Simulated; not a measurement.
# Rh5Dy, revPBE with spin-orbit coupling: a self-consistent calculation at fixed positions

Program: an electronic-structure code (development build), plane waves with its own PAW datasets. The cell matches entry 1524405 of the Crystallography Open Database, at 1.046 times its volume per atom.

## Input

Lengths are in Å, energies in eV and positions fractional. Keys for the starting density, mixing and convergence are left out.

```yaml
crystal:
  lattice:
    - [5.22187696, 0.0, 0.0]
    - [-2.61093848, 4.52227336, 0.0]
    - [0.0, 0.0, 4.35900849]
  atoms:
    - { symbol: Rh, position: [0.3333, 0.6667, 0.0], spin: 1, spin_axis: [0.17909, 0.16344, -0.97016] }
    - { symbol: Rh, position: [0.6666, 0.3333, 0.0], spin: 1, spin_axis: [0.17909, 0.16344, -0.97016] }
    - { symbol: Dy, position: [0.0, 0.0, 0.0], spin: 5, spin_axis: [0.17909, 0.16344, -0.97016] }
    - { symbol: Rh, position: [0.5, 0.0, 0.5], spin: 1, spin_axis: [0.17909, 0.16344, -0.97016] }
    - { symbol: Rh, position: [0.5, 0.5, 0.5], spin: 1, spin_axis: [0.17909, 0.16344, -0.97016] }
    - { symbol: Rh, position: [0.0, 0.5, 0.5], spin: 1, spin_axis: [0.17909, 0.16344, -0.97016] }
kpoints:
  mp_grid: { grid: [4, 4, 4], shift: [0.0, 0.0, 0.5] }
magnetization:
  noncollinear: true
  spin_orbit: true
scf:
  occupations: { method: fermi_dirac, width: 0.0317 }
hamiltonian:
  pseudopotentials: { kind: paw_fr }
  xc: revpbe
basis:
  ecutwfc: 420
```

## Result

- Free energy: -42677.1428 eV per cell, -7112.8571 eV per atom (its zero depends on the PAW datasets)
- Energy extrapolated to zero smearing: -42677.1248 eV per cell
- Valence electrons: 105
- k-points at the start of the run: 64
- Spin: spinor wavefunctions
- Total spin moment of the cell: about (2.6, 4.5, 0.0) μB

Electrons near each atom are the smooth valence density's integral over a sphere (radii in Å: Rh 1.40, Dy 1.40). The spheres may overlap, only waves up to 11 Å⁻¹ are summed, and the values aren't ionic charges. The spin moments are the program's own, under a smooth weight round each atom that overlaps its neighbours', so an atom can show some of a neighbour's spin and they needn't add up to the total.

| Atom | Electrons | Spin moment (x, y, z), μB |
|---|---|---|
| Rh 1 | 16.34 | 0.09, 0.16, 0.00 |
| Rh 2 | 16.34 | 0.09, 0.16, 0.00 |
| Dy 3 | 17.72 | 2.29, 3.87, 0.03 |
| Rh 4 | 16.38 | 0.02, 0.04, 0.00 |
| Rh 5 | 16.38 | 0.02, 0.04, 0.00 |
| Rh 6 | 16.38 | 0.02, 0.04, 0.00 |

Long-wave Fourier components of the smooth valence density, as its integral over the cell times exp(-iG·r), in electrons:

| h k l | d, Å | Re | Im |
|---|---|---|---|
| 1 0 0 | 4.522 | -11.6 | 0.00 |
| 1 -1 0 | 4.522 | -11.6 | 0.00 |
| 0 1 0 | 4.522 | -11.6 | 0.00 |
| 0 0 1 | 4.359 | 2.11 | 0.00 |
| 1 0 1 | 3.138 | 12.9 | 0.00 |
| 1 0 -1 | 3.138 | 12.9 | 0.00 |
| 1 -1 1 | 3.138 | 12.9 | 0.00 |
| 1 -1 -1 | 3.138 | 12.9 | 0.00 |
| 0 1 1 | 3.138 | 12.9 | 0.00 |
| 0 1 -1 | 3.138 | 12.9 | 0.00 |
| 2 -1 0 | 2.611 | 20.4 | 0.01 |
| 1 1 0 | 2.611 | 20.4 | 0.01 |
| 1 -2 0 | 2.611 | 20.4 | 0.01 |
| 2 0 0 | 2.261 | 25.6 | 0.00 |

This state isn't known to be the ground state. An open f shell has many self-consistent states, and a run often ends in a higher one.
